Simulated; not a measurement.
# Pd4As8, a composed functional: a self-consistent calculation at fixed positions

Program: an electronic-structure code (development build), plane waves with its own PAW datasets. The cell matches entry 1011348 of the Crystallography Open Database, at 1.019 times its volume per atom.

## Input

Lengths are in Å, energies in eV and positions fractional. Keys for the starting density, mixing and convergence are left out.

```yaml
crystal:
  lattice:
    - [6.02037793, 0.0, 0.0]
    - [0.0, 6.02037793, 0.0]
    - [0.0, 0.0, 6.02037793]
  atoms:
    - { symbol: Pd, position: [0.0, 0.0, 0.0] }
    - { symbol: Pd, position: [0.5, 0.0, 0.5] }
    - { symbol: Pd, position: [0.5, 0.5, 0.0] }
    - { symbol: Pd, position: [0.0, 0.5, 0.5] }
    - { symbol: As, position: [0.38, 0.38, 0.38] }
    - { symbol: As, position: [0.12, 0.62, 0.88] }
    - { symbol: As, position: [0.88, 0.12, 0.62] }
    - { symbol: As, position: [0.62, 0.88, 0.12] }
    - { symbol: As, position: [0.62, 0.62, 0.62] }
    - { symbol: As, position: [0.88, 0.38, 0.12] }
    - { symbol: As, position: [0.12, 0.88, 0.38] }
    - { symbol: As, position: [0.38, 0.12, 0.88] }
kpoints:
  mp_grid: { grid: [3, 3, 3], shift: [0.0, 0.0, 0.0] }
magnetization:
  spin_polarized: false
scf:
  occupations: { method: gaussian, width: 0.2668 }
  lower_state_search: "off"
hamiltonian:
  pseudopotentials: { kind: paw }
  xc: { exchange: { rpbe: 0.28, slater: 0.72 }, correlation: pbe }
basis:
  ecutwfc: 420
```

## Result

- Free energy: -65561.9705 eV per cell, -5463.4975 eV per atom (its zero depends on the PAW datasets)
- Energy extrapolated to zero smearing: -65561.8951 eV per cell
- Valence electrons: 192
- k-points at the start of the run: 4
- Spin: not polarised

Electrons near each atom are the smooth valence density's integral over a sphere (radii in Å: Pd 1.40, As 1.40). The spheres may overlap, only waves up to 11 Å⁻¹ are summed, and the values aren't ionic charges.

| Atom | Electrons |
|---|---|
| Pd 1 | 17.56 |
| Pd 2 | 17.56 |
| Pd 3 | 17.56 |
| Pd 4 | 17.56 |
| As 5 | 14.09 |
| As 6 | 14.09 |
| As 7 | 14.09 |
| As 8 | 14.09 |
| As 9 | 14.09 |
| As 10 | 14.09 |
| As 11 | 14.09 |
| As 12 | 14.09 |

Long-wave Fourier components of the smooth valence density, as its integral over the cell times exp(-iG·r), in electrons:

| h k l | d, Å | Re | Im |
|---|---|---|---|
| 1 1 1 | 3.476 | 17.6 | 0.00 |
| 1 1 -1 | 3.476 | 17.6 | 0.00 |
| 1 -1 1 | 3.476 | 17.6 | 0.00 |
| 1 -1 -1 | 3.476 | 17.6 | 0.00 |
| 0 0 2 | 3.010 | 51.5 | 0.00 |
| 0 2 0 | 3.010 | 51.5 | 0.00 |
| 2 0 0 | 3.010 | 51.5 | 0.00 |
| 0 2 1 | 2.692 | 50.5 | 0.00 |
| 0 2 -1 | 2.692 | -50.5 | 0.00 |
| 1 0 2 | 2.692 | 50.5 | 0.00 |
| 1 0 -2 | 2.692 | -50.5 | 0.00 |
| 2 1 0 | 2.692 | 50.5 | 0.00 |
| 2 -1 0 | 2.692 | -50.5 | 0.00 |
| 1 1 2 | 2.458 | -34.3 | 0.00 |

This state isn't known to be the ground state.
